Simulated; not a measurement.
# P2Hf6, PBE0: a self-consistent calculation at fixed positions

Program: an electronic-structure code (development build), plane waves with its own PAW datasets. The cell is a known structure type with other elements put in, then strained and with its atoms displaced. It was generated, and needn't be a real material.

## Input

Lengths are in Å, energies in eV and positions fractional. Keys for the starting density, mixing and convergence are left out.

```yaml
crystal:
  lattice:
    - [5.669473, 0.001622, 0.007727]
    - [0.001622, 5.677728, 0.000792]
    - [0.007727, 0.000792, 5.676066]
  atoms:
    - { symbol: P, position: [0.007856, 0.994704, 0.996103] }
    - { symbol: P, position: [0.498076, 0.500129, 0.489208] }
    - { symbol: Hf, position: [0.241667, 0.012213, 0.505256] }
    - { symbol: Hf, position: [0.494708, 0.737118, 0.000199] }
    - { symbol: Hf, position: [0.753688, 0.025666, 0.50754] }
    - { symbol: Hf, position: [0.497649, 0.240548, 0.99384] }
    - { symbol: Hf, position: [0.989997, 0.500363, 0.733828] }
    - { symbol: Hf, position: [0.006572, 0.510396, 0.248508] }
kpoints:
  mp_grid: { grid: [2, 2, 2], shift: [0, 0, 0] }
magnetization:
  spin_polarized: false
scf:
  occupations: { method: fermi_dirac }
hamiltonian:
  pseudopotentials: { kind: paw }
  xc: pbe0
basis:
  ecutwfc: 420
```

## Result

The hybrid ran on the mesh above. Its free energy and density were then corrected to a 3×3×3 mesh, by adding the change that a PBE run showed between the two meshes.

- Free energy: -95828.3151 eV per cell, -11978.5394 eV per atom (its zero depends on the PAW datasets)
- Valence electrons: 166
- k-points at the start of the run: 8
- Spin: not polarised

Electrons near each atom are the smooth valence density's integral over a sphere (radii in Å: P 1.39, Hf 1.40). The spheres may overlap, only waves up to 11 Å⁻¹ are summed, and the values aren't ionic charges.

| Atom | Electrons |
|---|---|
| P 1 | 4.25 |
| P 2 | 4.25 |
| Hf 3 | 23.85 |
| Hf 4 | 23.84 |
| Hf 5 | 23.85 |
| Hf 6 | 23.85 |
| Hf 7 | 23.85 |
| Hf 8 | 23.83 |

Long-wave Fourier components of the smooth valence density, as the integral over the cell of the density times exp(-iG·r), in electrons:

| h k l | d, Å | Re | Im |
|---|---|---|---|
| 0 1 0 | 5.678 | -0.81 | -3.80 |
| 0 0 1 | 5.676 | -2.08 | 2.45 |
| 1 0 0 | 5.670 | 1.67 | -0.84 |
| 1 0 1 | 4.017 | -40.9 | -1.77 |
| 0 1 1 | 4.015 | -31.0 | 6.92 |
| 0 1 -1 | 4.014 | -35.6 | 2.93 |
| 1 1 0 | 4.013 | -30.9 | 0.67 |
| 1 -1 0 | 4.011 | -35.2 | -2.06 |
| 1 0 -1 | 4.006 | -36.1 | -0.68 |
| 1 1 1 | 3.280 | 1.60 | 0.47 |
| 1 -1 1 | 3.278 | 3.14 | -0.09 |
| 1 1 -1 | 3.273 | -2.56 | 0.44 |
| 1 -1 -1 | 3.273 | 0.66 | 0.02 |
| 0 2 0 | 2.839 | 35.9 | -14.7 |

This state isn't known to be the ground state.
